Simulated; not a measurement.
# I, r2SCAN: a self-consistent calculation at fixed positions

Program: an electronic-structure code (development build), plane waves with its own PAW datasets. The system is an isolated atom, molecule or cluster in a periodic box.

## Input

Lengths are in Å, energies in eV and positions fractional. Keys for the starting density, mixing and convergence are left out.

```yaml
crystal:
  lattice:
    - [9.491918, 0.0, 0.0]
    - [0.0, 9.491918, 0.0]
    - [0.0, 0.0, 9.491918]
  atoms:
    - { symbol: I, position: [0.5, 0.5, 0.5], spin: 1.0 }
kpoints:
  mp_grid: { grid: [1, 1, 1], shift: [0.0, 0.0, 0.0] }
magnetization:
  spin_polarized: true
scf:
  occupations: { method: fermi_dirac }
hamiltonian:
  pseudopotentials: { kind: paw }
  xc: r2scan
basis:
  ecutwfc: 500
```

## Result

- Free energy: -7526.7732 eV per cell, -7526.7732 eV per atom (its zero depends on the PAW datasets)
- Energy extrapolated to zero smearing: -7526.7548 eV per cell
- Valence electrons: 17
- k-points at the start of the run: 1 (the crystal's symmetry wasn't imposed)
- Spin: collinear
- Total spin moment of the cell: about -1.0 μB

Electrons near each atom are the smooth valence density's integral over a sphere (radii in Å: I 1.40). The spheres may overlap, only waves up to 11 Å⁻¹ are summed, and the values aren't ionic charges. The spin moments are the program's own, from other spheres that don't overlap.

| Atom | Electrons | Spin moment, μB |
|---|---|---|
| I 1 | 14.88 | -1.00 |

Long-wave Fourier components of the smooth valence density, as its integral over the cell times exp(-iG·r), in electrons:

| h k l | d, Å | Re | Im |
|---|---|---|---|
| 0 0 1 | 9.492 | -16.0 | 0.00 |
| 0 1 0 | 9.492 | -16.0 | 0.00 |
| 1 0 0 | 9.492 | -15.9 | 0.00 |
| 0 1 1 | 6.712 | 14.9 | 0.00 |
| 0 1 -1 | 6.712 | 15.2 | 0.00 |
| 1 0 1 | 6.712 | 15.0 | 0.00 |
| 1 0 -1 | 6.712 | 15.0 | 0.00 |
| 1 1 0 | 6.712 | 15.0 | 0.00 |
| 1 -1 0 | 6.712 | 15.0 | 0.00 |
| 1 1 1 | 5.480 | -14.1 | 0.00 |
| 1 1 -1 | 5.480 | -14.3 | 0.00 |
| 1 -1 1 | 5.480 | -14.3 | 0.00 |
| 1 -1 -1 | 5.480 | -14.1 | 0.00 |
| 0 0 2 | 4.746 | 13.5 | 0.00 |

This state isn't known to be the ground state.
